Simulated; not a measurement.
# Li, BLYP: a self-consistent calculation at fixed positions

Program: an electronic-structure code (development build), plane waves with its own PAW datasets. The cell matches entry 9008542 of the Crystallography Open Database, at 1.047 times its volume per atom.

## Input

Lengths are in Å, energies in eV and positions fractional. Keys for the starting density, mixing and convergence are left out.

```yaml
crystal:
  lattice:
    - [-1.78164541, 1.78164541, 1.78164541]
    - [1.78164541, -1.78164541, 1.78164541]
    - [1.78164541, 1.78164541, -1.78164541]
  atoms:
    - { symbol: Li, position: [0.0, 0.0, 0.0] }
kpoints:
  mp_grid: { grid: [7, 7, 7], shift: [0.5, 0.5, 0.5] }
magnetization:
  spin_polarized: false
scf:
  occupations: { method: fermi_dirac, width: 0.0303 }
  lower_state_search: "off"
hamiltonian:
  pseudopotentials: { kind: paw }
  xc: blyp
basis:
  ecutwfc: 420
```

## Result

- Free energy: -204.9077 eV per cell, -204.9077 eV per atom (its zero depends on the PAW datasets)
- Energy extrapolated to zero smearing: -204.9063 eV per cell
- Valence electrons: 3
- k-points at the start of the run: 20
- Spin: not polarised

Electrons near each atom are the smooth valence density's integral over a sphere (radii in Å: Li 1.40). The spheres may overlap, only waves up to 11 Å⁻¹ are summed, and the values aren't ionic charges.

| Atom | Electrons |
|---|---|
| Li 1 | 2.45 |

Long-wave Fourier components of the smooth valence density, as its integral over the cell times exp(-iG·r), in electrons:

| h k l | d, Å | Re | Im |
|---|---|---|---|
| 0 0 1 | 2.520 | 1.65 | 0.00 |
| 0 1 0 | 2.520 | 1.65 | 0.00 |
| 0 1 -1 | 2.520 | 1.65 | 0.00 |
| 1 0 0 | 2.520 | 1.65 | 0.00 |
| 1 0 -1 | 2.520 | 1.65 | 0.00 |
| 1 -1 0 | 2.520 | 1.65 | 0.00 |
| 1 1 -1 | 1.782 | 1.41 | 0.00 |
| 1 -1 1 | 1.782 | 1.41 | 0.00 |
| 1 -1 -1 | 1.782 | 1.41 | 0.00 |
| 0 1 1 | 1.455 | 1.21 | 0.00 |
| 0 1 -2 | 1.455 | 1.21 | 0.00 |
| 0 2 -1 | 1.455 | 1.21 | 0.00 |
| 1 0 1 | 1.455 | 1.21 | 0.00 |
| 1 0 -2 | 1.455 | 1.21 | 0.00 |

This state isn't known to be the ground state.
